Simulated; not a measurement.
# Mn, PBE +U with spin-orbit coupling: a self-consistent calculation at fixed positions

Program: an electronic-structure code (development build), plane waves with its own PAW datasets. The cell is a known structure type with other elements put in, then strained and with its atoms displaced. It was generated, and needn't be a real material.

## Input

Lengths are in Å, energies in eV and positions fractional. Keys for the starting density, mixing and convergence are left out.

```yaml
crystal:
  lattice:
    - [-0.009539, 1.880777, 1.911889]
    - [1.890206, -0.009167, 1.911518]
    - [1.89557, 1.88577, -0.014531]
  atoms:
    - { symbol: Mn, position: [0.987256, 0.116186, 0.906478], spin: 4.5, spin_axis: [0.70893, 0.70526, -0.00543] }
kpoints:
  mp_grid: { grid: [8, 8, 8], shift: [0.0, 0.0, 0.0] }
magnetization:
  noncollinear: true
  spin_orbit: true
scf:
  occupations: { method: fermi_dirac }
hamiltonian:
  pseudopotentials: { kind: paw_fr }
  xc: pbe
  hubbard:
    projectors: all-electron-ortho-atomic
    sites: [{ species: Mn, l: d, u_eff: 4.77 }]
basis:
  ecutwfc: 420
```

## Result

- Free energy: -3896.1900 eV per cell, -3896.1900 eV per atom (its zero depends on the PAW datasets)
- Energy extrapolated to zero smearing: -3896.1781 eV per cell
- Valence electrons: 15
- k-points at the start of the run: 260
- Spin: spinor wavefunctions
- Total spin moment of the cell: about (0.3, 4.2, 0.0) μB

Electrons near each atom are the smooth valence density's integral over a sphere (radii in Å: Mn 1.40). The spheres may overlap, only waves up to 11 Å⁻¹ are summed, and the values aren't ionic charges. The spin moments are the program's own, under a smooth weight round each atom that overlaps its neighbours', so an atom can show some of a neighbour's spin and they needn't add up to the total.

| Atom | Electrons | Spin moment (x, y, z), μB |
|---|---|---|
| Mn 1 | 14.50 | 0.29, 3.89, -0.01 |

Eigenvalues of the Hubbard occupation matrices (spin and orbital together):

- Mn 1 3d: 0.08 0.14 0.14 0.15 0.15 0.98 0.98 0.98 0.99 0.99

Long-wave Fourier components of the smooth valence density, as its integral over the cell times exp(-iG·r), in electrons:

| h k l | d, Å | Re | Im |
|---|---|---|---|
| 0 0 1 | 2.205 | 6.83 | 4.55 |
| 1 0 0 | 2.197 | 8.15 | 0.66 |
| 0 1 0 | 2.197 | 6.10 | -5.46 |
| 1 1 1 | 2.183 | 8.12 | -0.51 |
| 1 1 0 | 1.919 | 5.73 | -4.36 |
| 0 1 1 | 1.898 | 7.07 | -1.01 |
| 1 0 1 | 1.888 | 5.59 | 4.40 |
| 1 0 -1 | 1.355 | 3.88 | -2.16 |
| 0 1 -1 | 1.351 | 1.11 | -4.27 |
| 1 2 1 | 1.344 | 3.07 | -3.11 |
| 2 1 1 | 1.341 | 4.35 | 0.08 |
| 1 -1 0 | 1.340 | 2.99 | 3.14 |
| 1 1 2 | 1.337 | 3.74 | 2.17 |
| 1 1 -1 | 1.159 | 1.03 | -2.97 |

This state isn't known to be the ground state.
